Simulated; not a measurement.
# Cl, B3LYP: a self-consistent calculation at fixed positions

Program: an electronic-structure code (development build), plane waves with its own PAW datasets. The system is an isolated atom, molecule or cluster in a periodic box.

## Input

Lengths are in Å, energies in eV and positions fractional. Keys for the starting density, mixing and convergence are left out.

```yaml
crystal:
  lattice:
    - [7.399026, 0.0, 0.0]
    - [0.0, 7.092783, 0.0]
    - [0.0, 0.0, 7.152817]
  atoms:
    - { symbol: Cl, position: [0.5, 0.5, 0.5], spin: 1.0 }
kpoints:
  mp_grid: { grid: [1, 1, 1], shift: [0, 0, 0] }
magnetization:
  spin_polarized: true
scf:
  occupations: { method: fermi_dirac }
hamiltonian:
  pseudopotentials: { kind: paw }
  xc: b3lyp
basis:
  ecutwfc: 420
```

## Result

- Free energy: -1083.6433 eV per cell, -1083.6433 eV per atom (its zero depends on the PAW datasets)
- Energy extrapolated to zero smearing: -1083.6433 eV per cell
- Valence electrons: 7
- k-points at the start of the run: 1
- Spin: collinear
- Total spin moment of the cell: about 1.0 μB

Electrons near each atom are the smooth valence density's integral over a sphere (radii in Å: Cl 1.28). The spheres may overlap, only waves up to 11 Å⁻¹ are summed, and the values aren't ionic charges. The spin moments are the program's own, from other spheres that don't overlap.

| Atom | Electrons | Spin moment, μB |
|---|---|---|
| Cl 1 | 5.82 | 1.00 |

Long-wave Fourier components of the smooth valence density, as its integral over the cell times exp(-iG·r), in electrons:

| h k l | d, Å | Re | Im |
|---|---|---|---|
| 1 0 0 | 7.399 | -6.14 | 0.00 |
| 0 0 1 | 7.153 | -6.15 | 0.00 |
| 0 1 0 | 7.093 | -6.15 | 0.00 |
| 1 0 1 | 5.143 | 5.41 | 0.00 |
| 1 0 -1 | 5.143 | 5.41 | 0.00 |
| 1 1 0 | 5.120 | 5.41 | 0.00 |
| 1 -1 0 | 5.120 | 5.41 | 0.00 |
| 0 1 1 | 5.036 | 5.55 | 0.00 |
| 0 1 -1 | 5.036 | 5.29 | 0.00 |
| 1 1 1 | 4.163 | -4.89 | 0.00 |
| 1 1 -1 | 4.163 | -4.66 | 0.00 |
| 1 -1 1 | 4.163 | -4.66 | 0.00 |
| 1 -1 -1 | 4.163 | -4.89 | 0.00 |
| 2 0 0 | 3.700 | 4.19 | 0.00 |

This state isn't known to be the ground state.
